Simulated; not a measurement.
# Y2Se, r2SCAN with spin-orbit coupling: a self-consistent calculation at fixed positions

Program: an electronic-structure code (development build), plane waves with its own PAW datasets. The cell is a known structure type with other elements put in, at an estimated volume. It was generated, and needn't be a real material.

## Input

Lengths are in Å, energies in eV and positions fractional. Keys for the starting density, mixing and convergence are left out.

```yaml
crystal:
  lattice:
    - [0.0, 3.536595, 3.536595]
    - [3.536595, 0.0, 3.536595]
    - [3.536595, 3.536595, 0.0]
  atoms:
    - { symbol: "Y", position: [0.25, 0.25, 0.25] }
    - { symbol: "Y", position: [0.75, 0.75, 0.75] }
    - { symbol: Se, position: [0.0, 0.0, 0.0] }
kpoints:
  mp_grid: { grid: [5, 5, 5], shift: [0.0, 0.0, 0.0] }
magnetization:
  noncollinear: true
  spin_orbit: true
scf:
  occupations: { method: cold, width: 0.0109 }
hamiltonian:
  pseudopotentials: { kind: paw_fr }
  xc: r2scan
basis:
  ecutwfc: 500
```

## Result

- Free energy: -13187.2132 eV per cell, -4395.7377 eV per atom (its zero depends on the PAW datasets)
- Energy extrapolated to zero smearing: -13187.2133 eV per cell
- Valence electrons: 38
- k-points at the start of the run: 10
- Spin: spinor wavefunctions, with every site's spin moment under 0.01 μB

Electrons near each atom are the smooth valence density's integral over a sphere (radii in Å: Y 1.40, Se 1.40). The spheres may overlap, only waves up to 11 Å⁻¹ are summed, and the values aren't ionic charges.

| Atom | Electrons |
|---|---|
| Y 1 | 8.89 |
| Y 2 | 8.89 |
| Se 3 | 15.12 |

Long-wave Fourier components of the smooth valence density, as its integral over the cell times exp(-iG·r), in electrons:

| h k l | d, Å | Re | Im |
|---|---|---|---|
| 0 1 0 | 4.084 | 12.7 | 0.00 |
| 1 0 0 | 4.084 | 12.7 | 0.00 |
| 1 1 1 | 4.084 | 12.7 | 0.00 |
| 0 0 1 | 4.084 | 12.7 | 0.00 |
| 0 1 1 | 3.537 | -0.28 | 0.00 |
| 1 0 1 | 3.537 | -0.28 | 0.00 |
| 1 1 0 | 3.537 | -0.28 | 0.00 |
| 0 1 -1 | 2.501 | 17.9 | 0.00 |
| 1 0 -1 | 2.501 | 17.9 | 0.00 |
| 1 1 2 | 2.501 | 17.9 | 0.00 |
| 1 2 1 | 2.501 | 17.9 | 0.00 |
| 1 -1 0 | 2.501 | 17.9 | 0.00 |
| 2 1 1 | 2.501 | 17.9 | 0.00 |
| 0 1 2 | 2.133 | 8.18 | 0.00 |

A later search on this cell and these settings reached a state 103 meV per atom lower, so the state above isn't the ground state.
